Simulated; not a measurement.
# Al2O4Cu2, r2SCAN +U: a self-consistent calculation at fixed positions

Program: an electronic-structure code (development build), plane waves with its own PAW datasets. The cell is strained, with displaced atoms. It was generated, and needn't be a real material.

## Input

Lengths are in Å, energies in eV and positions fractional. Keys for the starting density, mixing and convergence are left out.

```yaml
crystal:
  lattice:
    - [0.717522, -2.800637, 0.031532]
    - [0.679983, 0.221718, -4.962341]
    - [5.229098, 1.249571, 2.486524]
  atoms:
    - { symbol: Al, position: [0.536205, 0.989909, 0.484512] }
    - { symbol: Al, position: [0.001225, 0.510335, 0.50162] }
    - { symbol: O, position: [0.015258, 0.121524, 0.36395] }
    - { symbol: O, position: [0.520767, 0.640481, 0.36014] }
    - { symbol: O, position: [0.522662, 0.373728, 0.63262] }
    - { symbol: O, position: [0.001797, 0.857247, 0.605606] }
    - { symbol: Cu, position: [0.99083, 0.990161, 0.987992] }
    - { symbol: Cu, position: [0.479551, 0.510273, 0.996195] }
kpoints:
  mp_grid: { grid: [6, 4, 3], shift: [0.5, 0.5, 0.5] }
magnetization:
  spin_polarized: true
scf:
  occupations: { method: fermi_dirac }
hamiltonian:
  pseudopotentials: { kind: paw }
  xc: r2scan
  hubbard:
    projectors: all-electron-ortho-atomic
    sites: [{ species: Cu, l: d, u_eff: 1.16 }]
basis:
  ecutwfc: 500
```

## Result

- Free energy: -16621.1412 eV per cell, -2077.6426 eV per atom (its zero depends on the PAW datasets)
- Energy extrapolated to zero smearing: -16621.1412 eV per cell
- Valence electrons: 68
- k-points at the start of the run: 36
- Spin: collinear, with every site's spin moment under 0.01 μB

Electrons near each atom are the smooth valence density's integral over a sphere (radii in Å: Al 1.40, O 0.95, Cu 1.40). The spheres may overlap, only waves up to 11 Å⁻¹ are summed, and the values aren't ionic charges.

| Atom | Electrons |
|---|---|
| Al 1 | 5.31 |
| Al 2 | 4.90 |
| O 3 | 5.92 |
| O 4 | 5.97 |
| O 5 | 5.91 |
| O 6 | 6.02 |
| Cu 7 | 18.23 |
| Cu 8 | 18.35 |

Long-wave Fourier components of the smooth valence density, as the integral over the cell of the density times exp(-iG·r), in electrons:

| h k l | d, Å | Re | Im |
|---|---|---|---|
| 0 0 1 | 5.675 | 15.7 | 0.61 |
| 0 1 0 | 4.803 | 0.07 | 3.16 |
| 0 1 -1 | 4.327 | -1.05 | 1.29 |
| 0 1 1 | 3.238 | 0.00 | 0.76 |
| 1 0 0 | 2.890 | 0.20 | -0.15 |
| 0 0 2 | 2.837 | 28.3 | 2.92 |
| 0 1 -2 | 2.822 | 1.18 | 0.44 |
| 1 0 1 | 2.591 | -0.84 | -1.14 |
| 1 0 -1 | 2.561 | -0.24 | -1.79 |
| 1 -1 0 | 2.493 | 36.8 | 1.35 |
| 0 2 -1 | 2.481 | 38.4 | -1.86 |
| 1 1 0 | 2.460 | 36.1 | 1.55 |
| 1 -1 1 | 2.431 | 26.8 | 3.65 |
| 0 2 0 | 2.401 | 24.4 | -0.08 |

This state isn't known to be the ground state.
